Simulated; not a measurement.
# CdMgC2O6, BLYP with spin-orbit coupling: a self-consistent calculation at fixed positions

Program: an electronic-structure code (development build), plane waves with its own PAW datasets. The cell matches entry 9000106 of the Crystallography Open Database, at 1.048 times its volume per atom.

## Input

Lengths are in Å, energies in eV and positions fractional. Keys for the starting density, mixing and convergence are left out.

```yaml
crystal:
  lattice:
    - [2.426205, 4.202307, 0.0]
    - [-2.426205, 4.202307, 0.0]
    - [0.0, -2.801538, 5.295973]
  atoms:
    - { symbol: Cd, position: [0.0, 0.0, 0.0] }
    - { symbol: Mg, position: [0.5, 0.5, 0.5] }
    - { symbol: C, position: [0.2435, 0.2435, 0.7305] }
    - { symbol: C, position: [0.7565, 0.7565, 0.2695] }
    - { symbol: O, position: [0.7618, 0.7662, 0.8367] }
    - { symbol: O, position: [0.3087, 0.7618, 0.8367] }
    - { symbol: O, position: [0.7662, 0.3087, 0.8367] }
    - { symbol: O, position: [0.2382, 0.2338, 0.1633] }
    - { symbol: O, position: [0.6913, 0.2382, 0.1633] }
    - { symbol: O, position: [0.2338, 0.6913, 0.1633] }
kpoints:
  mp_grid: { grid: [5, 5, 4], shift: [0.5, 0.5, 0.0] }
magnetization:
  noncollinear: true
  spin_orbit: true
scf:
  occupations: { method: fermi_dirac }
hamiltonian:
  pseudopotentials: { kind: paw_fr }
  xc: blyp
basis:
  ecutwfc: 420
```

## Result

- Free energy: -14083.5184 eV per cell, -1408.3518 eV per atom (its zero depends on the PAW datasets)
- Energy extrapolated to zero smearing: -14083.4313 eV per cell
- Valence electrons: 74
- k-points at the start of the run: 51
- Spin: spinor wavefunctions, with every site's spin moment under 0.01 μB

Electrons near each atom are the smooth valence density's integral over a sphere (radii in Å: Cd 1.40, Mg 1.40, C 1.06, O 0.95). The spheres may overlap, only waves up to 11 Å⁻¹ are summed, and the values aren't ionic charges.

| Atom | Electrons |
|---|---|
| Cd 1 | 22.27 |
| Mg 2 | 9.05 |
| C 3 | 2.81 |
| C 4 | 2.81 |
| O 5 | 5.64 |
| O 6 | 5.64 |
| O 7 | 5.64 |
| O 8 | 5.64 |
| O 9 | 5.64 |
| O 10 | 5.64 |

Long-wave Fourier components of the smooth valence density, as its integral over the cell times exp(-iG·r), in electrons:

| h k l | d, Å | Re | Im |
|---|---|---|---|
| 0 0 1 | 5.296 | 24.8 | 0.00 |
| 1 1 -1 | 4.063 | 5.96 | 0.00 |
| 0 1 0 | 4.063 | 5.96 | 0.00 |
| 1 0 0 | 4.063 | 5.96 | 0.00 |
| 1 1 0 | 3.715 | 25.5 | 0.00 |
| 0 1 -1 | 3.715 | 25.5 | 0.00 |
| 1 0 -1 | 3.715 | 25.5 | 0.00 |
| 0 1 1 | 2.887 | 14.8 | 0.00 |
| 1 0 1 | 2.887 | 14.8 | 0.00 |
| 1 1 -2 | 2.887 | 14.8 | 0.00 |
| 0 0 2 | 2.648 | 4.00 | 0.00 |
| 1 1 1 | 2.535 | 13.7 | 0.00 |
| 0 1 -2 | 2.535 | 13.7 | 0.00 |
| 1 0 -2 | 2.535 | 13.7 | 0.00 |

A later search on this cell and these settings reached a lower state, so the state above isn't the ground state.
